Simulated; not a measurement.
# Au2Ca3Zn2Y4, r2SCAN: a self-consistent calculation at fixed positions

Program: an electronic-structure code (development build), plane waves with its own PAW datasets. The cell is a known structure type with other elements put in, then strained and with its atoms displaced. It was generated, and needn't be a real material.

## Input

Lengths are in Å, energies in eV and positions fractional. Keys for the starting density, mixing and convergence are left out.

```yaml
crystal:
  lattice:
    - [4.352276, 0.0085, -0.004628]
    - [-2.168777, 3.791246, -0.008574]
    - [-0.016753, -0.045513, 15.890937]
  atoms:
    - { symbol: Au, position: [0.32915, 0.654905, 0.132999] }
    - { symbol: Au, position: [0.671856, 0.333826, 0.864308] }
    - { symbol: Ca, position: [0.002257, 0.999331, 0.002405] }
    - { symbol: Zn, position: [0.335353, 0.660853, 0.564434] }
    - { symbol: Zn, position: [0.674517, 0.343746, 0.437464] }
    - { symbol: "Y", position: [0.337712, 0.668003, 0.868824] }
    - { symbol: "Y", position: [0.664575, 0.329373, 0.13065] }
    - { symbol: Ca, position: [0.002164, 0.004686, 0.269396] }
    - { symbol: Ca, position: [0.995713, 0.000575, 0.731326] }
    - { symbol: "Y", position: [0.328945, 0.657166, 0.389181] }
    - { symbol: "Y", position: [0.670876, 0.336037, 0.611401] }
kpoints:
  mp_grid: { grid: [5, 5, 2], shift: [0.5, 0.5, 0.0] }
magnetization:
  spin_polarized: false
scf:
  occupations: { method: fermi_dirac }
  lower_state_search: "off"
hamiltonian:
  pseudopotentials: { kind: paw }
  xc: r2scan
basis:
  ecutwfc: 500
```

## Result

- Free energy: -53879.7444 eV per cell, -4898.1586 eV per atom (its zero depends on the PAW datasets)
- Energy extrapolated to zero smearing: -53879.6287 eV per cell
- Valence electrons: 136
- k-points at the start of the run: 26
- Spin: not polarised

Electrons near each atom are the smooth valence density's integral over a sphere (radii in Å: Au 1.40, Ca 1.40, Zn 1.40, Y 1.40). The spheres may overlap, only waves up to 11 Å⁻¹ are summed, and the values aren't ionic charges.

| Atom | Electrons |
|---|---|
| Au 1 | 18.25 |
| Au 2 | 18.24 |
| Ca 3 | 8.51 |
| Zn 4 | 11.48 |
| Zn 5 | 11.48 |
| Y 6 | 9.34 |
| Y 7 | 9.35 |
| Ca 8 | 8.52 |
| Ca 9 | 8.52 |
| Y 10 | 9.03 |
| Y 11 | 9.04 |

Long-wave Fourier components of the smooth valence density, as its integral over the cell times exp(-iG·r), in electrons:

| h k l | d, Å | Re | Im |
|---|---|---|---|
| 0 0 1 | 15.891 | 8.55 | 0.25 |
| 0 0 2 | 7.945 | 5.22 | -0.47 |
| 0 0 3 | 5.297 | -25.7 | -1.04 |
| 0 0 4 | 3.973 | -36.1 | -1.45 |
| 0 1 0 | 3.795 | -18.6 | -0.77 |
| 1 0 0 | 3.782 | -15.5 | 0.38 |
| 1 -1 0 | 3.769 | -15.6 | 1.09 |
| 0 1 -1 | 3.696 | -4.15 | -0.75 |
| 0 1 1 | 3.687 | 15.3 | 0.34 |
| 1 0 -1 | 3.683 | 15.8 | -0.03 |
| 1 0 1 | 3.675 | -6.23 | -0.90 |
| 1 -1 1 | 3.668 | 14.8 | -0.65 |
| 1 -1 -1 | 3.667 | -5.63 | 1.03 |
| 0 1 -2 | 3.432 | -24.1 | 0.30 |

This state isn't known to be the ground state.
